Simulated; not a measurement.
# Mn2F4, r2SCAN0: a self-consistent calculation at fixed positions

Program: an electronic-structure code (development build), plane waves with its own PAW datasets. The cell is strained, with displaced atoms. It was generated, and needn't be a real material.

## Input

Lengths are in Å, energies in eV and positions fractional. Keys for the starting density, mixing and convergence are left out.

```yaml
crystal:
  lattice:
    - [4.923892, 0.026432, -0.028362]
    - [0.026432, 4.974394, 0.095956]
    - [-0.019263, 0.065171, 3.373784]
  atoms:
    - { symbol: Mn, position: [0.992035, 0.003827, 0.995756], spin: 4.5 }
    - { symbol: Mn, position: [0.479319, 0.519757, 0.529111], spin: -4.5 }
    - { symbol: F, position: [0.254811, 0.255456, 0.951904], spin: 0.0 }
    - { symbol: F, position: [0.187688, 0.762522, 0.425037], spin: 0.0 }
    - { symbol: F, position: [0.663012, 0.699317, 0.045463], spin: 0.0 }
    - { symbol: F, position: [0.770036, 0.170689, 0.574827], spin: 0.0 }
kpoints:
  mp_grid: { grid: [2, 2, 3], shift: [0, 0, 0] }
magnetization:
  spin_polarized: true
scf:
  occupations: { method: fermi_dirac }
hamiltonian:
  pseudopotentials: { kind: paw }
  xc: r2scan0
basis:
  ecutwfc: 500
```

## Result

The hybrid ran on the mesh above. Its free energy and density were then corrected to a 4×4×5 mesh, by adding the change that an r2SCAN run showed between the two meshes.

- Free energy: -11048.8842 eV per cell, -1841.4807 eV per atom (its zero depends on the PAW datasets)
- Valence electrons: 58
- k-points at the start of the run: 8
- Spin: collinear
- Total spin moment of the cell: about 0.0 μB

Electrons near each atom are the smooth valence density's integral over a sphere (radii in Å: Mn 1.40, F 0.96). The spheres may overlap, only waves up to 11 Å⁻¹ are summed, and the values aren't ionic charges. The spin moments are the program's own, from other spheres that don't overlap.

| Atom | Electrons | Spin moment, μB |
|---|---|---|
| Mn 1 | 14.45 | 3.91 |
| Mn 2 | 14.09 | -4.03 |
| F 3 | 6.82 | 0.03 |
| F 4 | 6.82 | -0.01 |
| F 5 | 6.78 | -0.04 |
| F 6 | 6.78 | 0.04 |

Long-wave Fourier components of the smooth valence density, as its integral over the cell times exp(-iG·r), in electrons:

| h k l | d, Å | Re | Im |
|---|---|---|---|
| 0 1 0 | 4.971 | 1.49 | 1.68 |
| 1 0 0 | 4.923 | -0.18 | -1.50 |
| 1 1 0 | 3.518 | 23.6 | 0.18 |
| 1 -1 0 | 3.479 | 23.3 | 5.78 |
| 0 0 1 | 3.372 | 0.97 | 2.37 |
| 0 1 1 | 2.842 | 22.8 | -2.40 |
| 1 0 -1 | 2.797 | 15.9 | 2.12 |
| 1 0 1 | 2.767 | 12.7 | -0.69 |
| 0 1 -1 | 2.742 | 7.69 | -2.09 |
| 0 2 0 | 2.486 | 1.75 | -8.69 |
| 1 -1 -1 | 2.465 | 19.6 | -3.25 |
| 2 0 0 | 2.462 | 2.64 | -3.01 |
| 1 1 1 | 2.458 | -17.0 | -4.72 |
| 1 1 -1 | 2.411 | -14.3 | -7.20 |

This state isn't known to be the ground state.
